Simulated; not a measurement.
# Au2InPr, PBE: a self-consistent calculation at fixed positions

Program: an electronic-structure code (development build), plane waves with its own PAW datasets. The cell is a known structure type with other elements put in, then strained and with its atoms displaced. It was generated, and needn't be a real material.

## Input

Lengths are in Å, energies in eV and positions fractional. Keys for the starting density, mixing and convergence are left out.

```yaml
crystal:
  lattice:
    - [0.115164, 3.543161, 3.558328]
    - [3.730842, -0.097262, 3.770754]
    - [3.610604, 3.635349, 0.022976]
  atoms:
    - { symbol: Au, position: [0.238844, 0.259573, 0.267922] }
    - { symbol: Au, position: [0.748751, 0.748983, 0.752743] }
    - { symbol: In, position: [0.006545, 0.999954, 0.986573] }
    - { symbol: Pr, position: [0.489058, 0.489501, 0.507297] }
kpoints:
  mp_grid: { grid: [5, 4, 4], shift: [0.5, 0.0, 0.0] }
magnetization:
  spin_polarized: false
scf:
  occupations: { method: fermi_dirac }
  lower_state_search: "off"
hamiltonian:
  pseudopotentials: { kind: paw }
  xc: pbe
basis:
  ecutwfc: 420
```

## Result

- Free energy: -38833.0448 eV per cell, -9708.2612 eV per atom (its zero depends on the PAW datasets)
- Energy extrapolated to zero smearing: -38832.8049 eV per cell
- Valence electrons: 64
- k-points at the start of the run: 42
- Spin: not polarised

Electrons near each atom are the smooth valence density's integral over a sphere (radii in Å: Au 1.40, In 1.40, Pr 1.40). The spheres may overlap, only waves up to 11 Å⁻¹ are summed, and the values aren't ionic charges.

| Atom | Electrons |
|---|---|
| Au 1 | 17.81 |
| Au 2 | 17.81 |
| In 3 | 11.36 |
| Pr 4 | 10.39 |

Long-wave Fourier components of the smooth valence density, as its integral over the cell times exp(-iG·r), in electrons:

| h k l | d, Å | Re | Im |
|---|---|---|---|
| 0 1 0 | 4.361 | 0.41 | -0.53 |
| 1 1 1 | 4.210 | 2.95 | -0.39 |
| 0 0 1 | 4.173 | 0.07 | 1.26 |
| 1 0 0 | 4.035 | 2.47 | -0.89 |
| 1 1 0 | 3.644 | -11.4 | 0.28 |
| 1 0 1 | 3.634 | -11.3 | 1.25 |
| 0 1 1 | 3.607 | -11.2 | 3.36 |
| 1 2 1 | 2.651 | 31.8 | -0.66 |
| 0 1 -1 | 2.643 | 31.8 | 0.74 |
| 1 1 2 | 2.562 | 30.4 | -1.34 |
| 1 -1 0 | 2.559 | 30.6 | 1.06 |
| 2 1 1 | 2.509 | 29.8 | 0.39 |
| 1 0 -1 | 2.484 | 29.3 | 1.68 |
| 1 2 0 | 2.268 | 2.88 | -0.93 |

This state isn't known to be the ground state.
